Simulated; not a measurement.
# La3Br3In, a composed functional: a self-consistent calculation at fixed positions

Program: an electronic-structure code (development build), plane waves with its own PAW datasets. The cell is a known structure type with other elements put in, then strained and with its atoms displaced. It was generated, and needn't be a real material.

## Input

Lengths are in Å, energies in eV and positions fractional. Keys for the starting density, mixing and convergence are left out.

```yaml
crystal:
  lattice:
    - [6.10321, -0.021303, 0.000914]
    - [-0.021303, 6.035097, 0.005829]
    - [0.000914, 0.005829, 6.081319]
  atoms:
    - { symbol: La, position: [0.50402, 0.494224, 0.02401] }
    - { symbol: La, position: [0.944723, 0.481412, 0.576361] }
    - { symbol: La, position: [0.519171, 0.999104, 0.508257] }
    - { symbol: Br, position: [0.467392, 0.94696, 0.036098] }
    - { symbol: Br, position: [0.013702, 0.512135, 0.025955] }
    - { symbol: Br, position: [0.025876, 0.035966, 0.519373] }
    - { symbol: In, position: [0.521932, 0.485581, 0.479153] }
kpoints:
  mp_grid: { grid: [2, 2, 2], shift: [0, 0, 0] }
magnetization:
  spin_polarized: false
scf:
  occupations: { method: fermi_dirac, width: 0.036 }
hamiltonian:
  pseudopotentials: { kind: paw }
  xc:
    exchange: pbe
    correlation: pbe
    exx: { coeff: 0.151, omega: 0.208 }
basis:
  ecutwfc: 420
```

## Result

The hybrid ran on the mesh above. Its free energy and density were then corrected to a 3×3×3 mesh, by adding the change that a PBE run showed between the two meshes.

- Free energy: -32718.7897 eV per cell, -4674.1128 eV per atom (its zero depends on the PAW datasets)
- Valence electrons: 67
- k-points at the start of the run: 8
- Spin: not polarised

Electrons near each atom are the smooth valence density's integral over a sphere (radii in Å: La 1.40, Br 1.40, In 1.40). The spheres may overlap, only waves up to 11 Å⁻¹ are summed, and the values aren't ionic charges.

| Atom | Electrons |
|---|---|
| La 1 | 8.29 |
| La 2 | 8.34 |
| La 3 | 8.24 |
| Br 4 | 6.21 |
| Br 5 | 6.20 |
| Br 6 | 6.19 |
| In 7 | 11.92 |

Long-wave Fourier components of the smooth valence density, as its integral over the cell times exp(-iG·r), in electrons:

| h k l | d, Å | Re | Im |
|---|---|---|---|
| 1 0 0 | 6.103 | -14.3 | 3.07 |
| 0 0 1 | 6.081 | -13.3 | 0.03 |
| 0 1 0 | 6.035 | -14.3 | -1.24 |
| 1 0 1 | 4.309 | -0.87 | 1.00 |
| 1 0 -1 | 4.307 | 1.22 | -9.98 |
| 1 -1 0 | 4.306 | -0.96 | -2.38 |
| 0 1 1 | 4.288 | -1.15 | 4.04 |
| 0 1 -1 | 4.279 | -2.58 | 4.28 |
| 1 1 0 | 4.276 | 0.17 | -5.91 |
| 1 -1 -1 | 3.516 | -5.08 | 4.85 |
| 1 -1 1 | 3.513 | -4.50 | -0.24 |
| 1 1 1 | 3.501 | -3.74 | -0.51 |
| 1 1 -1 | 3.495 | -5.35 | 4.55 |
| 2 0 0 | 3.051 | 27.0 | -1.20 |

This state isn't known to be the ground state.
